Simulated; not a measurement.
# Te4Au2Br2, PBE: a self-consistent calculation at fixed positions

Program: an electronic-structure code (development build), plane waves with its own PAW datasets. The cell is a known structure type with other elements put in, at an estimated volume. It was generated, and needn't be a real material.

## Input

Lengths are in Å, energies in eV and positions fractional. Keys for the starting density, mixing and convergence are left out.

```yaml
crystal:
  lattice:
    - [4.04059, 0.0, 0.0]
    - [2.020295, -5.963891, 0.0]
    - [0.0, 0.0, -8.817934]
  atoms:
    - { symbol: Te, position: [0.61077, 0.77846, 0.94839] }
    - { symbol: Te, position: [0.38923, 0.22154, 0.44839] }
    - { symbol: Te, position: [0.38923, 0.22154, 0.05161] }
    - { symbol: Te, position: [0.61077, 0.77846, 0.55161] }
    - { symbol: Au, position: [0.08659, 0.82682, 0.75] }
    - { symbol: Au, position: [0.91341, 0.17318, 0.25] }
    - { symbol: Br, position: [0.8391, 0.3218, 0.75] }
    - { symbol: Br, position: [0.1609, 0.6782, 0.25] }
kpoints:
  mp_grid: { grid: [5, 3, 2], shift: [0.5, 0.0, 0.0] }
magnetization:
  spin_polarized: false
scf:
  occupations: { method: fermi_dirac }
  lower_state_search: "off"
hamiltonian:
  pseudopotentials: { kind: paw }
  xc: pbe
basis:
  ecutwfc: 420
```

## Result

- Free energy: -59786.2027 eV per cell, -7473.2753 eV per atom (its zero depends on the PAW datasets)
- Energy extrapolated to zero smearing: -59786.1948 eV per cell
- Valence electrons: 116
- k-points at the start of the run: 16
- Spin: not polarised

Electrons near each atom are the smooth valence density's integral over a sphere (radii in Å: Te 1.40, Au 1.40, Br 1.40). The spheres may overlap, only waves up to 11 Å⁻¹ are summed, and the values aren't ionic charges.

| Atom | Electrons |
|---|---|
| Te 1 | 14.05 |
| Te 2 | 14.05 |
| Te 3 | 14.05 |
| Te 4 | 14.05 |
| Au 5 | 17.94 |
| Au 6 | 17.94 |
| Br 7 | 6.04 |
| Br 8 | 6.04 |

Long-wave Fourier components of the smooth valence density, as the integral over the cell of the density times exp(-iG·r), in electrons:

| h k l | d, Å | Re | Im |
|---|---|---|---|
| 0 1 0 | 5.964 | 20.1 | 0.00 |
| 0 1 1 | 4.940 | -34.5 | 0.00 |
| 0 1 -1 | 4.940 | 34.5 | 0.00 |
| 0 0 2 | 4.409 | -0.94 | 0.00 |
| 1 0 0 | 3.827 | -6.08 | 0.00 |
| 1 1 0 | 3.827 | -6.08 | 0.00 |
| 0 1 2 | 3.545 | -3.03 | 0.00 |
| 0 1 -2 | 3.545 | -3.03 | 0.00 |
| 1 0 1 | 3.511 | -1.07 | 0.00 |
| 1 0 -1 | 3.511 | 1.07 | 0.00 |
| 1 1 1 | 3.511 | 1.07 | 0.00 |
| 1 1 -1 | 3.511 | -1.07 | 0.00 |
| 0 2 0 | 2.982 | -51.6 | 0.00 |
| 1 0 2 | 2.890 | -44.2 | 0.00 |

This state isn't known to be the ground state.
